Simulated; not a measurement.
# Mn2, LDA: a self-consistent calculation at fixed positions

Program: an electronic-structure code (development build), plane waves with its own PAW datasets. The cell is a known structure type with other elements put in, at an estimated volume. It was generated, and needn't be a real material.

## Input

Lengths are in Å, energies in eV and positions fractional. Keys for the starting density, mixing and convergence are left out.

```yaml
crystal:
  lattice:
    - [3.0380226, 0.0, 0.0]
    - [0.0, 3.0380226, 0.0]
    - [0.0, 0.0, 3.0380226]
  atoms:
    - { symbol: Mn, position: [0.0, 0.0, 0.0], spin: 3.95, spin_axis: [0.0, 0.0, 1.0] }
    - { symbol: Mn, position: [0.5, 0.5, 0.5], spin: 3.95, spin_axis: [0.96414, 0.0, 0.26539] }
kpoints:
  mp_grid: { grid: [6, 6, 6], shift: [0.0, 0.0, 0.0] }
magnetization:
  noncollinear: true
  spin_orbit: false
scf:
  occupations: { method: gaussian, width: 0.0627 }
hamiltonian:
  pseudopotentials: { kind: paw }
  xc: lda
basis:
  ecutwfc: 420
```

## Result

The moments were held by a constraint that the input above leaves out: spin_locking {"lock_directions": true}.

- Free energy: -7681.0079 eV per cell, -3840.5040 eV per atom (its zero depends on the PAW datasets)
- Energy extrapolated to zero smearing: -7681.0027 eV per cell
- Valence electrons: 30
- k-points at the start of the run: 20
- Spin: spinor wavefunctions
- Total spin moment of the cell: about (2.3, 0.0, 3.1) μB

Electrons near each atom are the smooth valence density's integral over a sphere (radii in Å: Mn 1.40). The spheres may overlap, only waves up to 11 Å⁻¹ are summed, and the values aren't ionic charges. The spin moments are the program's own, under a smooth weight round each atom that overlaps its neighbours', so an atom can show some of a neighbour's spin and they needn't add up to the total.

| Atom | Electrons | Spin moment (x, y, z), μB |
|---|---|---|
| Mn 1 | 14.47 | 0.04, 0.00, 2.25 |
| Mn 2 | 14.47 | 2.16, 0.00, 0.63 |

Long-wave Fourier components of the smooth valence density, as its integral over the cell times exp(-iG·r), in electrons:

| h k l | d, Å | Re | Im |
|---|---|---|---|
| 0 1 1 | 2.148 | 16.0 | 0.00 |
| 0 1 -1 | 2.148 | 16.0 | 0.00 |
| 1 0 1 | 2.148 | 16.0 | 0.00 |
| 1 0 -1 | 2.148 | 16.0 | 0.00 |
| 1 1 0 | 2.148 | 16.0 | 0.00 |
| 1 -1 0 | 2.148 | 16.0 | 0.00 |
| 0 0 2 | 1.519 | 10.6 | 0.00 |
| 0 2 0 | 1.519 | 10.6 | 0.00 |
| 2 0 0 | 1.519 | 10.6 | 0.00 |
| 1 1 2 | 1.240 | 7.33 | 0.00 |
| 1 1 -2 | 1.240 | 7.33 | 0.00 |
| 1 2 1 | 1.240 | 7.33 | 0.00 |
| 1 2 -1 | 1.240 | 7.33 | 0.00 |
| 1 -2 1 | 1.240 | 7.33 | 0.00 |
